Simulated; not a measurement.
# Zr2I6, PBE: a self-consistent calculation at fixed positions

Program: an electronic-structure code (development build), plane waves with its own PAW datasets. The cell is strained, with displaced atoms. It was generated, and needn't be a real material.

## Input

Lengths are in Å, energies in eV and positions fractional. Keys for the starting density, mixing and convergence are left out.

```yaml
crystal:
  lattice:
    - [3.757264, 6.074987, -0.041063]
    - [-3.462305, 5.904692, -0.085753]
    - [0.040929, -0.067057, 6.6467]
  atoms:
    - { symbol: Zr, position: [0.987573, 0.016444, 0.975573] }
    - { symbol: Zr, position: [0.080479, 0.981184, 0.540731] }
    - { symbol: I, position: [0.276174, 0.672481, 0.216668] }
    - { symbol: I, position: [0.325208, 0.016146, 0.810334] }
    - { symbol: I, position: [0.000626, 0.331875, 0.250583] }
    - { symbol: I, position: [0.71438, 0.306412, 0.720583] }
    - { symbol: I, position: [0.683263, 0.963901, 0.203964] }
    - { symbol: I, position: [0.036842, 0.626776, 0.757934] }
kpoints:
  mp_grid: { grid: [3, 3, 3], shift: [0.0, 0.0, 0.0] }
magnetization:
  spin_polarized: false
scf:
  occupations: { method: fermi_dirac }
  lower_state_search: "off"
hamiltonian:
  pseudopotentials: { kind: paw }
  xc: pbe
basis:
  ecutwfc: 420
```

## Result

- Free energy: -53450.8021 eV per cell, -6681.3503 eV per atom (its zero depends on the PAW datasets)
- Energy extrapolated to zero smearing: -53450.7766 eV per cell
- Valence electrons: 126
- k-points at the start of the run: 14
- Spin: not polarised

Electrons near each atom are the smooth valence density's integral over a sphere (radii in Å: Zr 1.40, I 1.40). The spheres may overlap, only waves up to 11 Å⁻¹ are summed, and the values aren't ionic charges.

| Atom | Electrons |
|---|---|
| Zr 1 | 10.25 |
| Zr 2 | 10.12 |
| I 3 | 15.19 |
| I 4 | 15.28 |
| I 5 | 15.16 |
| I 6 | 15.21 |
| I 7 | 15.14 |
| I 8 | 15.15 |

Long-wave Fourier components of the smooth valence density, as the integral over the cell of the density times exp(-iG·r), in electrons:

| h k l | d, Å | Re | Im |
|---|---|---|---|
| 0 0 1 | 6.645 | 11.2 | 3.55 |
| 1 0 0 | 6.314 | 29.3 | -7.21 |
| 0 1 0 | 6.050 | 18.8 | -1.07 |
| 1 1 0 | 5.984 | 15.5 | -1.83 |
| 1 0 1 | 4.578 | -0.82 | 0.22 |
| 1 0 -1 | 4.577 | -2.93 | -3.33 |
| 0 1 -1 | 4.522 | 1.33 | 1.65 |
| 1 1 -1 | 4.494 | -8.46 | -1.12 |
| 0 1 1 | 4.426 | 14.4 | 5.83 |
| 1 1 1 | 4.401 | 0.08 | 8.11 |
| 1 -1 0 | 3.606 | -28.0 | 2.33 |
| 2 1 0 | 3.565 | -8.35 | -4.33 |
| 1 2 0 | 3.421 | -24.2 | -7.71 |
| 0 0 2 | 3.323 | -47.8 | -7.01 |

This state isn't known to be the ground state.
